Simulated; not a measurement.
# Ru4Zr4, r2SCAN: a self-consistent calculation at fixed positions

Program: an electronic-structure code (development build), plane waves with its own PAW datasets. The cell is strained, with displaced atoms. It was generated, and needn't be a real material.

## Input

Lengths are in Å, energies in eV and positions fractional. Keys for the starting density, mixing and convergence are left out.

```yaml
crystal:
  lattice:
    - [3.231426, 3.322896, -3.341413]
    - [-3.24862, 3.423769, 3.425092]
    - [3.194233, 0.033242, 3.337463]
  atoms:
    - { symbol: Ru, position: [0.977101, 0.021029, 0.976402] }
    - { symbol: Ru, position: [0.51907, 0.50321, 0.966545] }
    - { symbol: Ru, position: [0.710689, 0.219589, 0.550441] }
    - { symbol: Ru, position: [0.230381, 0.738312, 0.461085] }
    - { symbol: Zr, position: [0.243557, 0.240626, 0.500761] }
    - { symbol: Zr, position: [0.758975, 0.751336, 0.481279] }
    - { symbol: Zr, position: [0.46026, 0.022565, 0.034596] }
    - { symbol: Zr, position: [0.018637, 0.511324, 0.95361] }
kpoints:
  mp_grid: { grid: [4, 3, 4], shift: [0.0, 0.0, 0.5] }
magnetization:
  spin_polarized: false
scf:
  occupations: { method: gaussian, width: 0.0177 }
  lower_state_search: "off"
hamiltonian:
  pseudopotentials: { kind: paw }
  xc: r2scan
basis:
  ecutwfc: 500
```

## Result

- Free energy: -40346.7743 eV per cell, -5043.3468 eV per atom (its zero depends on the PAW datasets)
- Energy extrapolated to zero smearing: -40346.7741 eV per cell
- Valence electrons: 112
- k-points at the start of the run: 24
- Spin: not polarised

Electrons near each atom are the smooth valence density's integral over a sphere (radii in Å: Ru 1.40, Zr 1.40). The spheres may overlap, only waves up to 11 Å⁻¹ are summed, and the values aren't ionic charges.

| Atom | Electrons |
|---|---|
| Ru 1 | 15.22 |
| Ru 2 | 15.17 |
| Ru 3 | 15.22 |
| Ru 4 | 15.26 |
| Zr 5 | 10.10 |
| Zr 6 | 10.06 |
| Zr 7 | 10.18 |
| Zr 8 | 10.10 |

Long-wave Fourier components of the smooth valence density, as the integral over the cell of the density times exp(-iG·r), in electrons:

| h k l | d, Å | Re | Im |
|---|---|---|---|
| 0 1 0 | 5.527 | 2.05 | -1.99 |
| 1 0 0 | 5.418 | -0.58 | -0.14 |
| 1 -1 0 | 4.679 | 0.11 | -2.66 |
| 0 0 1 | 4.615 | 0.10 | 5.15 |
| 0 1 1 | 3.608 | 5.27 | -5.54 |
| 1 0 -1 | 3.538 | 6.54 | -0.64 |
| 1 0 1 | 3.489 | -5.09 | 2.44 |
| 0 1 -1 | 3.480 | -8.24 | 1.23 |
| 1 1 0 | 3.373 | 14.9 | 5.60 |
| 1 -1 -1 | 3.359 | 16.2 | -0.51 |
| 1 -1 1 | 3.217 | 14.2 | 2.79 |
| 1 -2 0 | 2.854 | -0.79 | 1.78 |
| 2 -1 0 | 2.809 | 0.27 | 10.1 |
| 0 2 0 | 2.764 | 0.21 | -10.2 |

This state isn't known to be the ground state.
